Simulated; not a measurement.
# As2Rh2La2, HSE06: a self-consistent calculation at fixed positions

Program: an electronic-structure code (development build), plane waves with its own PAW datasets. The cell is strained, with displaced atoms. It was generated, and needn't be a real material.

## Input

Lengths are in Å, energies in eV and positions fractional. Keys for the starting density, mixing and convergence are left out.

```yaml
crystal:
  lattice:
    - [-0.003836, 4.125391, -0.048056]
    - [4.21538, -0.003836, -0.05876]
    - [2.210676, 2.146572, -7.485894]
  atoms:
    - { symbol: As, position: [0.019437, 0.969978, 0.007642] }
    - { symbol: As, position: [0.763739, 0.29036, 0.503247] }
    - { symbol: Rh, position: [0.08866, 0.132971, 0.702643], spin: 1.0 }
    - { symbol: Rh, position: [0.941986, 0.429086, 0.155014], spin: 1.0 }
    - { symbol: La, position: [0.569114, 0.596701, 0.848357] }
    - { symbol: La, position: [0.3696, 0.814609, 0.32748] }
kpoints:
  mp_grid: { grid: [3, 3, 1], shift: [0, 0, 0] }
magnetization:
  spin_polarized: true
scf:
  occupations: { method: fermi_dirac }
hamiltonian:
  pseudopotentials: { kind: paw }
  xc: hse06
basis:
  ecutwfc: 420
```

## Result

The hybrid ran on the mesh above. Its free energy and density were then corrected to a 5×5×3 mesh, by adding the change that a PBE run showed between the two meshes.

- Free energy: -35040.0747 eV per cell, -5840.0124 eV per atom (its zero depends on the PAW datasets)
- Valence electrons: 86
- k-points at the start of the run: 5
- Spin: collinear, with every site's spin moment under 0.01 μB

Electrons near each atom are the smooth valence density's integral over a sphere (radii in Å: As 1.40, Rh 1.40, La 1.40). The spheres may overlap, only waves up to 11 Å⁻¹ are summed, and the values aren't ionic charges.

| Atom | Electrons |
|---|---|
| As 1 | 14.72 |
| As 2 | 14.31 |
| Rh 3 | 16.59 |
| Rh 4 | 16.63 |
| La 5 | 8.23 |
| La 6 | 8.16 |

Long-wave Fourier components of the smooth valence density, as its integral over the cell times exp(-iG·r), in electrons:

| h k l | d, Å | Re | Im |
|---|---|---|---|
| 0 0 1 | 7.429 | 5.24 | 1.05 |
| 0 1 1 | 4.084 | 8.48 | 24.4 |
| 0 1 0 | 4.025 | 3.06 | -15.7 |
| 1 0 1 | 3.998 | 17.3 | -5.96 |
| 1 0 0 | 3.951 | 26.5 | 6.29 |
| 0 0 2 | 3.714 | 2.89 | -10.6 |
| 0 1 2 | 3.255 | -10.2 | -0.16 |
| 1 0 2 | 3.206 | 3.97 | -8.76 |
| 0 1 -1 | 3.166 | -3.75 | 0.61 |
| 1 0 -1 | 3.134 | 7.12 | -4.58 |
| 1 -1 0 | 2.951 | -0.52 | 1.02 |
| 1 1 1 | 2.944 | -0.41 | 10.3 |
| 1 1 2 | 2.772 | 11.2 | 18.0 |
| 1 -1 -1 | 2.745 | 14.8 | -24.0 |

This state isn't known to be the ground state.
